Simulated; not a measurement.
# Si4La4, PBE: a self-consistent calculation at fixed positions

Program: an electronic-structure code (development build), plane waves with its own PAW datasets. The cell is a known structure type with other elements put in, at an estimated volume. It was generated, and needn't be a real material.

## Input

Lengths are in Å, energies in eV and positions fractional. Keys for the starting density, mixing and convergence are left out.

```yaml
crystal:
  lattice:
    - [4.427223, 0.0, 0.0]
    - [2.213611, -6.684048, 0.0]
    - [0.0, 0.0, -6.550037]
  atoms:
    - { symbol: Si, position: [0.40206, 0.19588, 0.44428] }
    - { symbol: Si, position: [0.59794, 0.80412, 0.94428] }
    - { symbol: Si, position: [0.59794, 0.80412, 0.55572] }
    - { symbol: Si, position: [0.40206, 0.19588, 0.05572] }
    - { symbol: La, position: [0.04827, 0.90346, 0.25] }
    - { symbol: La, position: [0.95173, 0.09654, 0.75] }
    - { symbol: La, position: [0.22565, 0.5487, 0.75] }
    - { symbol: La, position: [0.77435, 0.4513, 0.25] }
kpoints:
  mp_grid: { grid: [4, 3, 3], shift: [0.5, 0.5, 0.0] }
magnetization:
  spin_polarized: false
scf:
  occupations: { method: fermi_dirac }
  lower_state_search: "off"
hamiltonian:
  pseudopotentials: { kind: paw }
  xc: pbe
basis:
  ecutwfc: 420
```

## Result

- Free energy: -27549.4091 eV per cell, -3443.6761 eV per atom (its zero depends on the PAW datasets)
- Energy extrapolated to zero smearing: -27549.3197 eV per cell
- Valence electrons: 60
- k-points at the start of the run: 12
- Spin: not polarised

Electrons near each atom are the smooth valence density's integral over a sphere (radii in Å: Si 1.40, La 1.40). The spheres may overlap, only waves up to 11 Å⁻¹ are summed, and the values aren't ionic charges.

| Atom | Electrons |
|---|---|
| Si 1 | 3.36 |
| Si 2 | 3.36 |
| Si 3 | 3.36 |
| Si 4 | 3.36 |
| La 5 | 8.32 |
| La 6 | 8.32 |
| La 7 | 8.29 |
| La 8 | 8.29 |

Long-wave Fourier components of the smooth valence density, as its integral over the cell times exp(-iG·r), in electrons:

| h k l | d, Å | Re | Im |
|---|---|---|---|
| 0 1 0 | 6.684 | 1.93 | 0.00 |
| 0 1 1 | 4.678 | 0.53 | 0.00 |
| 0 1 -1 | 4.678 | -0.53 | 0.00 |
| 1 0 0 | 4.203 | 6.97 | 0.00 |
| 1 1 0 | 4.203 | 6.97 | 0.00 |
| 1 0 1 | 3.537 | 5.90 | 0.00 |
| 1 0 -1 | 3.537 | -5.90 | 0.00 |
| 1 1 1 | 3.537 | -5.91 | 0.00 |
| 1 1 -1 | 3.537 | 5.91 | 0.00 |
| 0 2 0 | 3.342 | 6.34 | 0.00 |
| 0 0 2 | 3.275 | -13.9 | 0.00 |
| 1 2 0 | 3.141 | 2.99 | 0.00 |
| 1 -1 0 | 3.141 | 2.99 | 0.00 |
| 0 2 1 | 2.977 | 11.1 | 0.00 |

This state isn't known to be the ground state.
